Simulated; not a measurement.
# B2O8Ge2Li2, r2SCAN: a self-consistent calculation at fixed positions

Program: an electronic-structure code (development build), plane waves with its own PAW datasets. The cell is a slab in vacuum. It was generated, and needn't be a real material.

## Input

Lengths are in Å, energies in eV and positions fractional. Keys for the starting density, mixing and convergence are left out.

```yaml
crystal:
  lattice:
    - [4.741864, 0.0, 0.0]
    - [2.19617, -3.870718, 0.0]
    - [0.0, 0.0, 23.17426193]
  atoms:
    - { symbol: B, position: [0.041696, 0.090746, 0.42168844] }
    - { symbol: B, position: [0.651312, 0.821004, 0.58792154] }
    - { symbol: O, position: [0.087288, 0.247142, 0.36678622] }
    - { symbol: O, position: [0.69446, 0.954721, 0.53344508] }
    - { symbol: O, position: [0.774958, 0.028131, 0.41542058] }
    - { symbol: O, position: [0.3919, 0.713821, 0.5782706] }
    - { symbol: O, position: [0.339883, 0.782368, 0.44113792] }
    - { symbol: O, position: [0.958189, 0.474373, 0.60304853] }
    - { symbol: O, position: [0.988418, 0.335383, 0.46913083] }
    - { symbol: O, position: [0.598268, 0.052569, 0.63321378] }
    - { symbol: Ge, position: [0.699357, 0.789036, 0.46140224] }
    - { symbol: Ge, position: [0.324713, 0.480603, 0.6255705] }
    - { symbol: Li, position: [0.395284, 0.427375, 0.38137483] }
    - { symbol: Li, position: [0.003298, 0.131336, 0.54760024] }
kpoints:
  mp_grid: { grid: [5, 5, 1], shift: [0.5, 0.0, 0.0] }
magnetization:
  spin_polarized: false
scf:
  occupations: { method: methfessel_paxton, width: 0.0316 }
  lower_state_search: "off"
hamiltonian:
  pseudopotentials: { kind: paw }
  xc: r2scan
efield:
  axis: 3
  dipole_correction: true
  amplitude: -0.16
basis:
  ecutwfc: 500
```

## Result

- Free energy: -13882.4494 eV per cell, -991.6035 eV per atom (its zero depends on the PAW datasets)
- Energy extrapolated to zero smearing: -13882.4495 eV per cell
- Valence electrons: 88
- k-points at the start of the run: 13
- Spin: not polarised

Electrons near each atom are the smooth valence density's integral over a sphere (radii in Å: B 1.15, O 0.95, Ge 1.40, Li 1.40). The spheres may overlap, only waves up to 11 Å⁻¹ are summed, and the values aren't ionic charges.

| Atom | Electrons |
|---|---|
| B 1 | 5.04 |
| B 2 | 4.92 |
| O 3 | 5.63 |
| O 4 | 5.91 |
| O 5 | 6.02 |
| O 6 | 5.94 |
| O 7 | 5.90 |
| O 8 | 5.82 |
| O 9 | 5.89 |
| O 10 | 5.98 |
| Ge 11 | 14.84 |
| Ge 12 | 14.63 |
| Li 13 | 3.08 |
| Li 14 | 3.50 |

Long-wave Fourier components of the smooth valence density, as the integral over the cell of the density times exp(-iG·r), in electrons:

| h k l | d, Å | Re | Im |
|---|---|---|---|
| 0 0 1 | 23.174 | -73.8 | 6.84 |
| 0 0 2 | 11.587 | 38.9 | -7.76 |
| 0 0 3 | 7.725 | -1.48 | 0.86 |
| 0 0 4 | 5.794 | -21.6 | 10.6 |
| 0 0 5 | 4.635 | 24.2 | -20.5 |
| 1 0 0 | 4.124 | -4.44 | 4.64 |
| 1 0 1 | 4.061 | 7.31 | -15.1 |
| 1 0 -1 | 4.061 | -0.87 | 1.49 |
| 1 1 0 | 3.962 | -11.6 | 3.41 |
| 1 1 1 | 3.905 | 0.18 | -0.64 |
| 1 1 -1 | 3.905 | 20.7 | -0.77 |
| 1 0 2 | 3.885 | -7.25 | 22.8 |
| 1 0 -2 | 3.885 | 6.65 | 0.63 |
| 0 1 0 | 3.871 | 0.74 | 5.50 |

This state isn't known to be the ground state.
